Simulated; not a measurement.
# Pd, PBE: a self-consistent calculation at fixed positions

Program: an electronic-structure code (development build), plane waves with its own PAW datasets. The system is an isolated atom, molecule or cluster in a periodic box.

## Input

Lengths are in Å, energies in eV and positions fractional. Keys for the starting density, mixing and convergence are left out.

```yaml
crystal:
  lattice:
    - [8.665165, 0.0, 0.0]
    - [0.0, 8.20819, 0.0]
    - [0.0, 0.0, 5.969902]
  atoms:
    - { symbol: Pd, position: [0.530905, 0.748644, 0.104034] }
kpoints:
  mp_grid: { grid: [1, 1, 1], shift: [0.0, 0.0, 0.0] }
magnetization:
  spin_polarized: false
scf:
  occupations: { method: fermi_dirac }
  lower_state_search: "off"
hamiltonian:
  pseudopotentials: { kind: paw }
  xc: pbe
basis:
  ecutwfc: 420
```

## Result

- Free energy: -6969.1908 eV per cell, -6969.1908 eV per atom (its zero depends on the PAW datasets)
- Energy extrapolated to zero smearing: -6969.1379 eV per cell
- Valence electrons: 18
- k-points at the start of the run: 1
- Spin: not polarised

Electrons near each atom are the smooth valence density's integral over a sphere (radii in Å: Pd 1.40). The spheres may overlap, only waves up to 11 Å⁻¹ are summed, and the values aren't ionic charges.

| Atom | Electrons |
|---|---|
| Pd 1 | 16.96 |

Long-wave Fourier components of the smooth valence density, as its integral over the cell times exp(-iG·r), in electrons:

| h k l | d, Å | Re | Im |
|---|---|---|---|
| 1 0 0 | 8.665 | -16.7 | 3.28 |
| 0 1 0 | 8.208 | -0.14 | 16.9 |
| 0 0 1 | 5.970 | 12.7 | -9.72 |
| 1 1 0 | 5.959 | -2.96 | -15.7 |
| 1 -1 0 | 5.959 | 3.22 | 15.7 |
| 1 0 1 | 4.916 | -10.0 | 11.4 |
| 1 0 -1 | 4.916 | -13.6 | -6.73 |
| 0 1 1 | 4.828 | 9.07 | 12.1 |
| 0 1 -1 | 4.828 | -9.27 | 11.9 |
| 2 0 0 | 4.333 | 13.5 | -5.51 |
| 1 1 1 | 4.218 | -10.7 | -9.59 |
| 1 1 -1 | 4.218 | 6.47 | -12.8 |
| 1 -1 1 | 4.218 | 10.8 | 9.40 |
| 1 -1 -1 | 4.218 | -6.25 | 12.9 |

This state isn't known to be the ground state.
